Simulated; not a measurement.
# NbO6GdAl2, a composed functional +U: a self-consistent calculation at fixed positions

Program: an electronic-structure code (development build), plane waves with its own PAW datasets. The cell is a known structure type with other elements put in, at an estimated volume. It was generated, and needn't be a real material.

## Input

Lengths are in Å, energies in eV and positions fractional. Keys for the starting density, mixing and convergence are left out.

```yaml
crystal:
  lattice:
    - [0.0, 5.307423, 0.0]
    - [5.307423, 0.0, 0.0]
    - [2.653711, 2.653711, -3.769175]
  atoms:
    - { symbol: Nb, position: [0.5, 0.5, 0.0] }
    - { symbol: O, position: [0.269, 0.269, 0.462] }
    - { symbol: O, position: [0.731, 0.731, 0.538] }
    - { symbol: Gd, position: [0.0, 0.0, 0.0] }
    - { symbol: O, position: [0.3, 0.242, 0.0] }
    - { symbol: O, position: [0.242, 0.7, 0.0] }
    - { symbol: O, position: [0.7, 0.758, 0.0] }
    - { symbol: O, position: [0.758, 0.3, 0.0] }
    - { symbol: Al, position: [0.75, 0.25, 0.5] }
    - { symbol: Al, position: [0.25, 0.75, 0.5] }
kpoints:
  mp_grid: { grid: [4, 4, 5], shift: [0.5, 0.5, 0.5] }
magnetization:
  spin_polarized: false
scf:
  occupations: { method: fermi_dirac }
hamiltonian:
  pseudopotentials: { kind: paw }
  xc: { exchange: { b88: 0.8, slater: 0.2 }, correlation: pbe }
  hubbard:
    projectors: all-electron-ortho-atomic
    sites: [{ species: Gd, l: f, u_eff: 3.78 }]
basis:
  ecutwfc: 420
```

## Result

- Free energy: -18269.0006 eV per cell, -1826.9001 eV per atom (its zero depends on the PAW datasets)
- Energy extrapolated to zero smearing: -18268.9357 eV per cell
- Valence electrons: 73
- k-points at the start of the run: 40
- Spin: not polarised

Electrons near each atom are the smooth valence density's integral over a sphere (radii in Å: Nb 1.40, O 0.95, Gd 1.40, Al 1.40). The spheres may overlap, only waves up to 11 Å⁻¹ are summed, and the values aren't ionic charges.

| Atom | Electrons |
|---|---|
| Nb 1 | 15.52 |
| O 2 | 5.93 |
| O 3 | 5.93 |
| Gd 4 | 16.93 |
| O 5 | 5.94 |
| O 6 | 5.94 |
| O 7 | 5.94 |
| O 8 | 5.94 |
| Al 9 | 1.67 |
| Al 10 | 1.67 |

Eigenvalues of the Hubbard occupation matrices (for one spin):

- Gd 4 4f: 0.03 0.17 0.17 0.18 1.00 1.00 1.00

Long-wave Fourier components of the smooth valence density, as its integral over the cell times exp(-iG·r), in electrons:

| h k l | d, Å | Re | Im |
|---|---|---|---|
| 0 1 0 | 4.340 | 0.33 | 0.00 |
| 0 1 1 | 4.340 | 0.33 | 0.00 |
| 1 0 0 | 4.340 | 0.33 | 0.00 |
| 1 0 1 | 4.340 | 0.33 | 0.00 |
| 0 0 1 | 3.769 | 29.3 | 0.00 |
| 1 1 1 | 3.753 | 28.6 | 0.00 |
| 1 -1 0 | 3.753 | 28.6 | 0.00 |
| 1 1 0 | 2.659 | 7.39 | 0.00 |
| 1 1 2 | 2.659 | 7.39 | 0.00 |
| 1 -1 1 | 2.659 | 7.40 | 0.00 |
| 1 -1 -1 | 2.659 | 7.40 | 0.00 |
| 0 2 1 | 2.654 | 9.02 | 0.00 |
| 2 0 1 | 2.654 | 9.02 | 0.00 |
| 0 1 2 | 2.271 | 3.70 | 0.00 |

This state isn't known to be the ground state.
